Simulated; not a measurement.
# C2H4Cl, PBE: a self-consistent calculation at fixed positions

Program: an electronic-structure code (development build), plane waves with its own PAW datasets. The system is an isolated atom, molecule or cluster in a periodic box.

## Input

Lengths are in Å, energies in eV and positions fractional. Keys for the starting density, mixing and convergence are left out.

```yaml
crystal:
  lattice:
    - [11.935933, 0.0, 0.0]
    - [0.0, 11.512623, 0.0]
    - [0.0, 0.0, 11.922006]
  atoms:
    - { symbol: C, position: [0.557316073, 0.580119187, 0.526329985], spin: 1.0 }
    - { symbol: C, position: [0.453498317, 0.527085583, 0.472951566], spin: 0.0 }
    - { symbol: H, position: [0.614806776, 0.508415302, 0.521863755], spin: 0.0 }
    - { symbol: H, position: [0.537025145, 0.591353873, 0.613939258], spin: 0.0 }
    - { symbol: Cl, position: [0.397364987, 0.407148857, 0.551676401], spin: 0.0 }
    - { symbol: H, position: [0.474568289, 0.49981643, 0.386060742], spin: 0.0 }
    - { symbol: H, position: [0.385193224, 0.592851143, 0.476581164], spin: 0.0 }
kpoints:
  mp_grid: { grid: [1, 1, 1], shift: [0.0, 0.0, 0.0] }
magnetization:
  spin_polarized: true
scf:
  occupations: { method: fermi_dirac }
hamiltonian:
  pseudopotentials: { kind: paw }
  xc: pbe
basis:
  ecutwfc: 420
```

## Result

- Free energy: -1643.6889 eV per cell, -234.8127 eV per atom (its zero depends on the PAW datasets)
- Energy extrapolated to zero smearing: -1643.6889 eV per cell
- Valence electrons: 19
- k-points at the start of the run: 1
- Spin: collinear
- Total spin moment of the cell: about 1.0 μB

Electrons near each atom are the smooth valence density's integral over a sphere (radii in Å: C 1.06, H 0.66, Cl 1.28). The spheres may overlap, only waves up to 11 Å⁻¹ are summed, and the values aren't ionic charges. The spin moments are the program's own, from other spheres that don't overlap.

| Atom | Electrons | Spin moment, μB |
|---|---|---|
| C 1 | 4.25 | 0.16 |
| C 2 | 4.45 | 0.00 |
| H 3 | 0.90 | 0.00 |
| H 4 | 0.88 | 0.00 |
| Cl 5 | 6.31 | 0.06 |
| H 6 | 0.85 | 0.00 |
| H 7 | 0.85 | 0.00 |

Long-wave Fourier components of the smooth valence density, as its integral over the cell times exp(-iG·r), in electrons:

| h k l | d, Å | Re | Im |
|---|---|---|---|
| 1 0 0 | 11.936 | -16.0 | -3.73 |
| 0 0 1 | 11.922 | -17.3 | 2.16 |
| 0 1 0 | 11.513 | -16.2 | -0.13 |
| 1 0 1 | 8.435 | 15.0 | 1.74 |
| 1 0 -1 | 8.435 | 14.2 | 4.99 |
| 1 1 0 | 8.286 | 11.3 | 2.67 |
| 1 -1 0 | 8.286 | 16.2 | 3.35 |
| 0 1 1 | 8.282 | 15.5 | -1.53 |
| 0 1 -1 | 8.282 | 14.2 | 1.64 |
| 1 1 1 | 6.804 | -11.0 | -2.08 |
| 1 1 -1 | 6.804 | -9.60 | -2.62 |
| 1 -1 1 | 6.804 | -14.6 | -1.02 |
| 1 -1 -1 | 6.804 | -14.9 | -5.12 |
| 2 0 0 | 5.968 | 8.94 | 5.12 |

This state isn't known to be the ground state.
